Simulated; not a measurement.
# Fe3Si2Ho2, PBE: a self-consistent calculation at fixed positions

Program: an electronic-structure code (development build), plane waves with its own PAW datasets. The cell is a known structure type with other elements put in, then strained and with its atoms displaced. It was generated, and needn't be a real material.

## Input

Lengths are in Å, energies in eV and positions fractional. Keys for the starting density, mixing and convergence are left out.

```yaml
crystal:
  lattice:
    - [-0.04671, 3.899262, -0.006036]
    - [4.977759, -2.008331, 0.046377]
    - [1.153823, -0.004634, -6.340842]
  atoms:
    - { symbol: Fe, position: [0.333862, 0.646438, 0.872493] }
    - { symbol: Fe, position: [0.709721, 0.424655, 0.10799] }
    - { symbol: Si, position: [0.041916, 0.146817, 0.375501] }
    - { symbol: Si, position: [0.858278, 0.793666, 0.619443] }
    - { symbol: Fe, position: [0.969636, 0.017108, 0.996615] }
    - { symbol: Ho, position: [0.628938, 0.22574, 0.656678] }
    - { symbol: Ho, position: [0.414155, 0.769119, 0.298149] }
kpoints:
  mp_grid: { grid: [5, 4, 3], shift: [0.0, 0.5, 0.0] }
magnetization:
  spin_polarized: false
scf:
  occupations: { method: fermi_dirac }
  lower_state_search: "off"
hamiltonian:
  pseudopotentials: { kind: paw }
  xc: pbe
basis:
  ecutwfc: 420
```

## Result

- Free energy: -37345.3448 eV per cell, -5335.0493 eV per atom (its zero depends on the PAW datasets)
- Energy extrapolated to zero smearing: -37344.5886 eV per cell
- Valence electrons: 98
- k-points at the start of the run: 30
- Spin: not polarised

Electrons near each atom are the smooth valence density's integral over a sphere (radii in Å: Fe 1.40, Si 1.40, Ho 1.40). The spheres may overlap, only waves up to 11 Å⁻¹ are summed, and the values aren't ionic charges.

| Atom | Electrons |
|---|---|
| Fe 1 | 15.52 |
| Fe 2 | 15.35 |
| Si 3 | 3.74 |
| Si 4 | 3.71 |
| Fe 5 | 15.42 |
| Ho 6 | 19.12 |
| Ho 7 | 19.16 |

Long-wave Fourier components of the smooth valence density, as its integral over the cell times exp(-iG·r), in electrons:

| h k l | d, Å | Re | Im |
|---|---|---|---|
| 0 0 1 | 6.351 | 16.1 | -0.70 |
| 0 1 0 | 4.881 | -0.03 | 3.77 |
| 0 1 1 | 4.234 | 10.1 | 6.66 |
| 1 -1 0 | 3.651 | -14.5 | 6.87 |
| 1 0 0 | 3.591 | -18.0 | 7.83 |
| 0 1 -1 | 3.586 | -18.5 | 3.17 |
| 1 -1 -1 | 3.252 | 10.4 | 5.79 |
| 1 0 1 | 3.217 | 10.8 | 0.92 |
| 0 0 2 | 3.175 | -2.94 | -4.22 |
| 1 -1 1 | 3.085 | 16.3 | 0.31 |
| 1 0 -1 | 3.042 | 14.1 | -0.82 |
| 0 1 2 | 2.897 | -24.4 | -5.45 |
| 1 -2 0 | 2.528 | 39.4 | 7.02 |
| 0 1 -2 | 2.476 | 35.2 | -9.79 |

This state isn't known to be the ground state.
